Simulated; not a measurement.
# RbO2Yb, PBE: a self-consistent calculation at fixed positions

Program: an electronic-structure code (development build), plane waves with its own PAW datasets. The cell is a slab in vacuum. It was generated, and needn't be a real material.

## Input

Lengths are in Å, energies in eV and positions fractional. Keys for the starting density, mixing and convergence are left out.

```yaml
crystal:
  lattice:
    - [3.338221, 0.0, 0.0]
    - [1.592587, -2.931595, 0.0]
    - [0.0, 0.0, 16.007697]
  atoms:
    - { symbol: Rb, position: [0.929275, 0.028799, 0.050854] }
    - { symbol: O, position: [0.972088, 0.005322, 0.331812] }
    - { symbol: O, position: [0.618, 0.684445, 0.17981] }
    - { symbol: Yb, position: [0.295432, 0.405392, 0.277597] }
kpoints:
  mp_grid: { grid: [6, 6, 1], shift: [0.0, 0.5, 0.0] }
magnetization:
  spin_polarized: false
scf:
  occupations: { method: fermi_dirac }
  lower_state_search: "off"
hamiltonian:
  pseudopotentials: { kind: paw }
  xc: pbe
basis:
  ecutwfc: 420
```

## Result

- Free energy: -18199.3608 eV per cell, -4549.8402 eV per atom (its zero depends on the PAW datasets)
- Energy extrapolated to zero smearing: -18199.2319 eV per cell
- Valence electrons: 45
- k-points at the start of the run: 18
- Spin: not polarised

Electrons near each atom are the smooth valence density's integral over a sphere (radii in Å: Rb 1.40, O 0.95, Yb 1.40). The spheres may overlap, only waves up to 11 Å⁻¹ are summed, and the values aren't ionic charges.

| Atom | Electrons |
|---|---|
| Rb 1 | 7.51 |
| O 2 | 5.73 |
| O 3 | 5.55 |
| Yb 4 | 22.33 |

Long-wave Fourier components of the smooth valence density, as the integral over the cell of the density times exp(-iG·r), in electrons:

| h k l | d, Å | Re | Im |
|---|---|---|---|
| 0 0 1 | 16.008 | 3.68 | -36.6 |
| 0 0 2 | 8.004 | -21.6 | 3.34 |
| 0 0 3 | 5.336 | 14.1 | 13.9 |
| 0 0 4 | 4.002 | 12.6 | -16.7 |
| 0 0 5 | 3.201 | -11.8 | -8.68 |
| 1 0 0 | 2.933 | 0.25 | -9.90 |
| 0 1 0 | 2.932 | -6.63 | -5.78 |
| 1 0 1 | 2.885 | -10.6 | 7.60 |
| 1 0 -1 | 2.885 | 11.8 | 2.70 |
| 0 1 1 | 2.884 | -2.47 | 12.2 |
| 0 1 -1 | 2.884 | 8.49 | -6.84 |
| 1 1 0 | 2.868 | 1.92 | 12.6 |
| 1 1 1 | 2.823 | 13.5 | -2.64 |
| 1 1 -1 | 2.823 | -10.3 | -4.77 |

This state isn't known to be the ground state.
